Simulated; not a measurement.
# HYbBi2O4, PBE: a self-consistent calculation at fixed positions

Program: an electronic-structure code (development build), plane waves with its own PAW datasets. The cell is a known structure type with other elements put in, then strained and with its atoms displaced. It was generated, and needn't be a real material.

## Input

Lengths are in Å, energies in eV and positions fractional. Keys for the starting density, mixing and convergence are left out.

```yaml
crystal:
  lattice:
    - [3.735338, -0.021628, 0.043999]
    - [-0.021628, 3.622346, 0.04347]
    - [0.108413, 0.107111, 8.825395]
  atoms:
    - { symbol: H, position: [0.988014, 0.094008, 0.497088] }
    - { symbol: Yb, position: [0.98426, 0.998089, 0.99101] }
    - { symbol: Bi, position: [0.426951, 0.505401, 0.719726] }
    - { symbol: Bi, position: [0.474107, 0.486882, 0.262078] }
    - { symbol: O, position: [0.508989, 0.985147, 0.878182] }
    - { symbol: O, position: [0.049167, 0.456359, 0.847496] }
    - { symbol: O, position: [0.546942, 0.999138, 0.133441] }
    - { symbol: O, position: [0.032663, 0.434395, 0.165884] }
kpoints:
  mp_grid: { grid: [5, 5, 2], shift: [0.5, 0.0, 0.5] }
magnetization:
  spin_polarized: false
scf:
  occupations: { method: fermi_dirac }
  lower_state_search: "off"
hamiltonian:
  pseudopotentials: { kind: paw }
  xc: pbe
basis:
  ecutwfc: 420
```

## Result

- Free energy: -40870.9628 eV per cell, -5108.8704 eV per atom (its zero depends on the PAW datasets)
- Energy extrapolated to zero smearing: -40870.8365 eV per cell
- Valence electrons: 79
- k-points at the start of the run: 25
- Spin: not polarised

Electrons near each atom are the smooth valence density's integral over a sphere (radii in Å: H 0.66, Yb 1.40, Bi 1.40, O 0.95). The spheres may overlap, only waves up to 11 Å⁻¹ are summed, and the values aren't ionic charges.

| Atom | Electrons |
|---|---|
| H 1 | 0.54 |
| Yb 2 | 22.64 |
| Bi 3 | 13.21 |
| Bi 4 | 13.19 |
| O 5 | 5.77 |
| O 6 | 5.97 |
| O 7 | 5.82 |
| O 8 | 5.87 |

Long-wave Fourier components of the smooth valence density, as its integral over the cell times exp(-iG·r), in electrons:

| h k l | d, Å | Re | Im |
|---|---|---|---|
| 0 0 1 | 8.822 | 32.4 | 0.47 |
| 0 0 2 | 4.411 | -4.72 | 0.33 |
| 1 0 0 | 3.734 | 1.08 | -4.59 |
| 0 1 0 | 3.621 | 0.85 | -3.56 |
| 1 0 1 | 3.469 | 21.1 | 3.93 |
| 1 0 -1 | 3.409 | 13.9 | 0.60 |
| 0 1 1 | 3.379 | 19.2 | 0.16 |
| 0 1 -1 | 3.322 | 22.8 | -1.56 |
| 0 0 3 | 2.941 | 5.77 | 5.64 |
| 1 0 2 | 2.885 | 27.2 | 9.69 |
| 0 1 2 | 2.833 | 32.9 | 4.36 |
| 1 0 -2 | 2.817 | 26.0 | 3.29 |
| 0 1 -2 | 2.766 | 33.5 | -1.40 |
| 1 -1 0 | 2.616 | 13.3 | 11.9 |

This state isn't known to be the ground state.
